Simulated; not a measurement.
# Cu2Au2Mn3Sb, PBE: a self-consistent calculation at fixed positions

Program: an electronic-structure code (development build), plane waves with its own PAW datasets. The cell is a stack of two films. It was generated, and needn't be a real material.

## Input

Lengths are in Å, energies in eV and positions fractional. Keys for the starting density, mixing and convergence are left out.

```yaml
crystal:
  lattice:
    - [3.956711, -0.09312, 0.039275]
    - [-0.09312, 3.98189, 0.05623]
    - [0.080002, 0.114537, 7.91829]
  atoms:
    - { symbol: Cu, position: [0.279044, 0.907015, 0.118135] }
    - { symbol: Cu, position: [0.768535, 0.302586, 0.102874] }
    - { symbol: Au, position: [0.77579, 0.818693, 0.317582] }
    - { symbol: Au, position: [0.303572, 0.309369, 0.348004] }
    - { symbol: Mn, position: [0.26816, 0.002524, 0.596715] }
    - { symbol: Mn, position: [0.264723, 0.495835, 0.830719] }
    - { symbol: Mn, position: [0.739315, 0.46945, 0.56148] }
    - { symbol: Sb, position: [0.718106, 0.031856, 0.813025] }
kpoints:
  mp_grid: { grid: [5, 5, 3], shift: [0.5, 0.5, 0.0] }
magnetization:
  spin_polarized: false
scf:
  occupations: { method: fermi_dirac }
  lower_state_search: "off"
hamiltonian:
  pseudopotentials: { kind: paw }
  xc: pbe
basis:
  ecutwfc: 420
```

## Result

- Free energy: -57724.6144 eV per cell, -7215.5768 eV per atom (its zero depends on the PAW datasets)
- Energy extrapolated to zero smearing: -57724.3764 eV per cell
- Valence electrons: 136
- k-points at the start of the run: 38
- Spin: not polarised

Electrons near each atom are the smooth valence density's integral over a sphere (radii in Å: Cu 1.40, Au 1.40, Mn 1.40, Sb 1.40). The spheres may overlap, only waves up to 11 Å⁻¹ are summed, and the values aren't ionic charges.

| Atom | Electrons |
|---|---|
| Cu 1 | 18.69 |
| Cu 2 | 18.65 |
| Au 3 | 18.15 |
| Au 4 | 18.16 |
| Mn 5 | 14.73 |
| Mn 6 | 14.35 |
| Mn 7 | 14.66 |
| Sb 8 | 13.32 |

Long-wave Fourier components of the smooth valence density, as its integral over the cell times exp(-iG·r), in electrons:

| h k l | d, Å | Re | Im |
|---|---|---|---|
| 0 0 1 | 7.915 | -2.06 | -15.3 |
| 0 1 0 | 3.977 | 7.80 | -11.7 |
| 0 0 2 | 3.957 | -9.47 | -9.42 |
| 1 0 0 | 3.953 | -8.92 | -0.60 |
| 0 1 1 | 3.596 | 6.29 | -7.47 |
| 1 0 1 | 3.566 | 5.28 | -1.43 |
| 0 1 -1 | 3.513 | 4.41 | 3.49 |
| 1 0 -1 | 3.507 | -2.24 | 1.35 |
| 1 -1 0 | 2.873 | -6.14 | -12.1 |
| 0 1 2 | 2.847 | -9.11 | -19.3 |
| 1 0 2 | 2.826 | 2.54 | 0.59 |
| 1 0 -2 | 2.768 | -0.43 | 3.68 |
| 0 1 -2 | 2.765 | -2.84 | 6.40 |
| 1 1 0 | 2.740 | 2.87 | -7.06 |

This state isn't known to be the ground state.
